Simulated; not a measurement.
# Tl6I2Sn4, a composed functional: a self-consistent calculation at fixed positions

Program: an electronic-structure code (development build), plane waves with its own PAW datasets. The cell is a known structure type with other elements put in, at an estimated volume. It was generated, and needn't be a real material.

## Input

Lengths are in Å, energies in eV and positions fractional. Keys for the starting density, mixing and convergence are left out.

```yaml
crystal:
  lattice:
    - [0.0, 4.960184, 0.0]
    - [7.660994, -2.480092, 0.0]
    - [0.0, 0.0, -10.598975]
  atoms:
    - { symbol: Tl, position: [0.2085, 0.417, 0.462] }
    - { symbol: Tl, position: [0.7915, 0.583, 0.962] }
    - { symbol: Tl, position: [0.2085, 0.417, 0.038] }
    - { symbol: Tl, position: [0.7915, 0.583, 0.538] }
    - { symbol: I, position: [0.0167, 0.0334, 0.75] }
    - { symbol: I, position: [0.9833, 0.9666, 0.25] }
    - { symbol: Tl, position: [0.2887, 0.5774, 0.75] }
    - { symbol: Tl, position: [0.7113, 0.4226, 0.25] }
    - { symbol: Sn, position: [0.362, 0.724, 0.5641] }
    - { symbol: Sn, position: [0.638, 0.276, 0.0641] }
    - { symbol: Sn, position: [0.362, 0.724, 0.9359] }
    - { symbol: Sn, position: [0.638, 0.276, 0.4359] }
kpoints:
  mp_grid: { grid: [4, 3, 2], shift: [0.0, 0.0, 0.5] }
magnetization:
  spin_polarized: false
scf:
  occupations: { method: methfessel_paxton, width: 0.0282 }
  lower_state_search: "off"
hamiltonian:
  pseudopotentials: { kind: paw }
  xc: { exchange: r2scan, correlation: pbe }
basis:
  ecutwfc: 500
```

## Result

- Free energy: -107931.0308 eV per cell, -8994.2526 eV per atom (its zero depends on the PAW datasets)
- Energy extrapolated to zero smearing: -107931.0304 eV per cell
- Valence electrons: 168
- k-points at the start of the run: 7
- Spin: not polarised

Electrons near each atom are the smooth valence density's integral over a sphere (radii in Å: Tl 1.40, I 1.40, Sn 1.40). The spheres may overlap, only waves up to 11 Å⁻¹ are summed, and the values aren't ionic charges.

| Atom | Electrons |
|---|---|
| Tl 1 | 11.55 |
| Tl 2 | 11.55 |
| Tl 3 | 11.55 |
| Tl 4 | 11.55 |
| I 5 | 15.04 |
| I 6 | 15.04 |
| Tl 7 | 11.89 |
| Tl 8 | 11.89 |
| Sn 9 | 12.71 |
| Sn 10 | 12.71 |
| Sn 11 | 12.71 |
| Sn 12 | 12.71 |

Long-wave Fourier components of the smooth valence density, as its integral over the cell times exp(-iG·r), in electrons:

| h k l | d, Å | Re | Im |
|---|---|---|---|
| 0 1 0 | 7.661 | -37.9 | 0.00 |
| 0 1 1 | 6.209 | -27.7 | 0.00 |
| 0 1 -1 | 6.209 | 27.7 | 0.00 |
| 0 0 2 | 5.300 | 19.2 | 0.00 |
| 1 0 0 | 4.719 | 4.17 | 0.00 |
| 1 -1 0 | 4.719 | 4.17 | 0.00 |
| 0 1 2 | 4.358 | -42.8 | 0.00 |
| 0 1 -2 | 4.358 | -42.8 | 0.00 |
| 1 0 1 | 4.311 | 24.8 | 0.00 |
| 1 0 -1 | 4.311 | -24.8 | 0.00 |
| 1 -1 1 | 4.311 | -24.8 | 0.00 |
| 1 -1 -1 | 4.311 | 24.8 | 0.00 |
| 0 2 0 | 3.830 | 12.3 | 0.00 |
| 0 2 1 | 3.603 | 34.7 | 0.00 |

This state isn't known to be the ground state.
